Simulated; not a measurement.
# Co2Si2O6, PBEsol: a self-consistent calculation at fixed positions

Program: an electronic-structure code (development build), plane waves with its own PAW datasets. The cell is a known structure type with other elements put in, then strained and with its atoms displaced. It was generated, and needn't be a real material.

## Input

Lengths are in Å, energies in eV and positions fractional. Keys for the starting density, mixing and convergence are left out.

```yaml
crystal:
  lattice:
    - [4.912222, 0.008846, 0.165649]
    - [-2.44845, 4.33881, -0.071755]
    - [0.167823, -2.882141, 5.351372]
  atoms:
    - { symbol: Co, position: [0.001577, 0.002166, 0.999532] }
    - { symbol: Co, position: [0.509282, 0.002292, 0.503551] }
    - { symbol: Si, position: [0.259526, 0.502632, 0.748939] }
    - { symbol: Si, position: [0.752186, 0.50718, 0.24788] }
    - { symbol: O, position: [0.543917, 0.497699, 0.756249] }
    - { symbol: O, position: [0.24077, 0.793116, 0.746941] }
    - { symbol: O, position: [0.939069, 0.187587, 0.743406] }
    - { symbol: O, position: [0.454647, 0.497036, 0.256621] }
    - { symbol: O, position: [0.756548, 0.194026, 0.25556] }
    - { symbol: O, position: [0.051988, 0.798814, 0.247709] }
kpoints:
  mp_grid: { grid: [4, 5, 4], shift: [0.0, 0.0, 0.0] }
magnetization:
  spin_polarized: false
scf:
  occupations: { method: gaussian, width: 0.0485 }
  lower_state_search: "off"
hamiltonian:
  pseudopotentials: { kind: paw }
  xc: pbesol
basis:
  ecutwfc: 420
```

## Result

- Free energy: -14789.8931 eV per cell, -1478.9893 eV per atom (its zero depends on the PAW datasets)
- Energy extrapolated to zero smearing: -14789.8850 eV per cell
- Valence electrons: 78
- k-points at the start of the run: 42
- Spin: not polarised

Electrons near each atom are the smooth valence density's integral over a sphere (radii in Å: Co 1.39, Si 1.40, O 0.95). The spheres may overlap, only waves up to 11 Å⁻¹ are summed, and the values aren't ionic charges.

| Atom | Electrons |
|---|---|
| Co 1 | 16.22 |
| Co 2 | 16.21 |
| Si 3 | 8.08 |
| Si 4 | 7.98 |
| O 5 | 5.91 |
| O 6 | 5.85 |
| O 7 | 5.76 |
| O 8 | 5.89 |
| O 9 | 5.77 |
| O 10 | 5.84 |

Long-wave Fourier components of the smooth valence density, as the integral over the cell of the density times exp(-iG·r), in electrons:

| h k l | d, Å | Re | Im |
|---|---|---|---|
| 0 0 1 | 5.350 | -0.45 | 0.38 |
| 1 0 0 | 4.196 | 0.21 | 0.92 |
| 0 1 -1 | 4.187 | -0.07 | -0.01 |
| 1 -1 0 | 4.066 | 0.40 | 0.85 |
| 1 -1 1 | 3.855 | 20.9 | -1.27 |
| 0 1 0 | 3.827 | 20.9 | -0.16 |
| 1 0 -1 | 3.684 | 20.4 | -0.56 |
| 1 0 1 | 3.018 | 30.2 | -1.27 |
| 0 1 -2 | 2.940 | 29.4 | 0.73 |
| 1 -1 -1 | 2.845 | 29.4 | -0.62 |
| 0 0 2 | 2.675 | -2.89 | -0.14 |
| 1 -1 2 | 2.635 | -0.17 | 1.57 |
| 0 1 1 | 2.587 | -0.18 | 0.58 |
| 1 1 -1 | 2.497 | 12.9 | -1.50 |

This state isn't known to be the ground state. Spin polarisation was switched off, and a magnetic state may lie much lower.
